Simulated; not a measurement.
# KTiB2O6, PBE: a self-consistent calculation at fixed positions

Program: an electronic-structure code (development build), plane waves with its own PAW datasets. The cell is a known structure type with other elements put in, then strained and with its atoms displaced. It was generated, and needn't be a real material.

## Input

Lengths are in Å, energies in eV and positions fractional. Keys for the starting density, mixing and convergence are left out.

```yaml
crystal:
  lattice:
    - [2.538109, 4.359703, 0.040453]
    - [-2.612318, 4.402548, 0.036047]
    - [-2.582788, 1.529841, 5.476339]
  atoms:
    - { symbol: K, position: [0.001316, 0.010107, 0.997669] }
    - { symbol: Ti, position: [0.506869, 0.987443, 0.514614] }
    - { symbol: B, position: [0.76945, 0.486989, 0.282234] }
    - { symbol: B, position: [0.274193, 0.521633, 0.710677] }
    - { symbol: O, position: [0.09002, 0.29946, 0.277524] }
    - { symbol: O, position: [0.645182, 0.782644, 0.293825] }
    - { symbol: O, position: [0.569727, 0.371517, 0.276731] }
    - { symbol: O, position: [0.923605, 0.701925, 0.711403] }
    - { symbol: O, position: [0.365252, 0.193697, 0.710905] }
    - { symbol: O, position: [0.445402, 0.637528, 0.71956] }
kpoints:
  mp_grid: { grid: [4, 5, 4], shift: [0.5, 0.0, 0.0] }
magnetization:
  spin_polarized: false
scf:
  occupations: { method: fermi_dirac }
  lower_state_search: "off"
hamiltonian:
  pseudopotentials: { kind: paw }
  xc: pbe
basis:
  ecutwfc: 420
```

## Result

- Free energy: -7761.6949 eV per cell, -776.1695 eV per atom (its zero depends on the PAW datasets)
- Energy extrapolated to zero smearing: -7761.6245 eV per cell
- Valence electrons: 63
- k-points at the start of the run: 40
- Spin: not polarised

Electrons near each atom are the smooth valence density's integral over a sphere (radii in Å: K 1.40, Ti 1.40, B 1.15, O 0.95). The spheres may overlap, only waves up to 11 Å⁻¹ are summed, and the values aren't ionic charges.

| Atom | Electrons |
|---|---|
| K 1 | 7.84 |
| Ti 2 | 12.02 |
| B 3 | 5.04 |
| B 4 | 4.70 |
| O 5 | 5.76 |
| O 6 | 5.82 |
| O 7 | 5.76 |
| O 8 | 5.71 |
| O 9 | 5.76 |
| O 10 | 5.98 |

Long-wave Fourier components of the smooth valence density, as its integral over the cell times exp(-iG·r), in electrons:

| h k l | d, Å | Re | Im |
|---|---|---|---|
| 0 0 1 | 5.465 | -10.6 | 0.90 |
| 0 1 1 | 4.323 | -8.58 | 0.19 |
| 1 0 0 | 4.268 | -9.72 | 0.66 |
| 1 1 0 | 4.213 | -9.84 | -1.62 |
| 0 1 0 | 3.914 | 4.23 | 0.77 |
| 1 1 1 | 3.892 | 7.35 | -0.51 |
| 1 0 -1 | 3.865 | 6.57 | 0.72 |
| 0 1 2 | 3.033 | 22.0 | -0.87 |
| 1 0 1 | 3.017 | 21.4 | -1.77 |
| 1 1 -1 | 2.967 | 21.6 | 0.22 |
| 0 0 2 | 2.733 | -13.5 | -1.71 |
| 1 1 2 | 2.647 | 6.46 | 1.42 |
| 0 1 -1 | 2.635 | 5.71 | -2.81 |
| 1 0 -2 | 2.618 | 6.70 | -0.97 |

This state isn't known to be the ground state.
